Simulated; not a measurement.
# Cl6PtMn, r2SCAN +U: a self-consistent calculation at fixed positions

Program: an electronic-structure code (development build), plane waves with its own PAW datasets. The cell is a known structure type with other elements put in, at an estimated volume. It was generated, and needn't be a real material.

## Input

Lengths are in Å, energies in eV and positions fractional. Keys for the starting density, mixing and convergence are left out.

```yaml
crystal:
  lattice:
    - [6.416545, 0.0, 0.0]
    - [-3.208273, 5.556892, 0.0]
    - [0.0, -3.70459, 5.979527]
  atoms:
    - { symbol: Cl, position: [0.239, 0.888, 0.76] }
    - { symbol: Cl, position: [0.872, 0.111, 0.76] }
    - { symbol: Cl, position: [0.649, 0.521, 0.76] }
    - { symbol: Cl, position: [0.761, 0.112, 0.24] }
    - { symbol: Cl, position: [0.128, 0.889, 0.24] }
    - { symbol: Cl, position: [0.351, 0.479, 0.24] }
    - { symbol: Pt, position: [0.0, 0.0, 0.0] }
    - { symbol: Mn, position: [0.5, 0.0, 0.5] }
kpoints:
  mp_grid: { grid: [4, 4, 3], shift: [0.0, 0.0, 0.5] }
magnetization:
  spin_polarized: true
scf:
  occupations: { method: fermi_dirac }
hamiltonian:
  pseudopotentials: { kind: paw }
  xc: r2scan
  hubbard:
    projectors: all-electron-ortho-atomic
    sites:
      - { species: Mn, l: d, u_eff: 3.19 }
      - { species: Cl, l: p, u_eff: 0.0 }
    v: [{ species: [Mn, Cl], l: [d, p], v: 0.8, r_cut: 3.097 }]
basis:
  ecutwfc: 500
```

## Result

- Free energy: -22948.4489 eV per cell, -2868.5561 eV per atom (its zero depends on the PAW datasets)
- Energy extrapolated to zero smearing: -22948.4484 eV per cell
- Valence electrons: 75
- k-points at the start of the run: 26
- Spin: collinear
- Total spin moment of the cell: about 5.0 μB

Electrons near each atom are the smooth valence density's integral over a sphere (radii in Å: Cl 1.28, Pt 1.40, Mn 1.40). The spheres may overlap, only waves up to 11 Å⁻¹ are summed, and the values aren't ionic charges. The spin moments are the program's own, from other spheres that don't overlap.

| Atom | Electrons | Spin moment, μB |
|---|---|---|
| Cl 1 | 6.20 | 0.01 |
| Cl 2 | 6.20 | 0.01 |
| Cl 3 | 6.20 | 0.01 |
| Cl 4 | 6.20 | 0.01 |
| Cl 5 | 6.20 | 0.01 |
| Cl 6 | 6.20 | 0.01 |
| Pt 7 | 16.87 | 0.07 |
| Mn 8 | 13.65 | 4.51 |

Long-wave Fourier components of the smooth valence density, as its integral over the cell times exp(-iG·r), in electrons:

| h k l | d, Å | Re | Im |
|---|---|---|---|
| 0 0 1 | 5.979 | 4.53 | 0.00 |
| 1 0 0 | 5.308 | 3.98 | 0.00 |
| 1 -1 0 | 5.308 | 3.98 | 0.00 |
| 0 1 -1 | 5.308 | 3.98 | 0.00 |
| 0 1 0 | 4.724 | 32.0 | 0.00 |
| 1 0 -1 | 4.724 | 32.0 | 0.00 |
| 1 -1 1 | 4.724 | 32.0 | 0.00 |
| 1 0 1 | 3.490 | 18.5 | 0.00 |
| 1 -1 -1 | 3.490 | 18.5 | 0.00 |
| 0 1 -2 | 3.490 | 18.5 | 0.00 |
| 2 -1 0 | 3.208 | 11.7 | 0.00 |
| 1 1 -1 | 3.208 | 11.7 | 0.00 |
| 1 -2 1 | 3.208 | 11.7 | 0.00 |
| 0 1 1 | 3.014 | -0.26 | 0.00 |

This state isn't known to be the ground state.
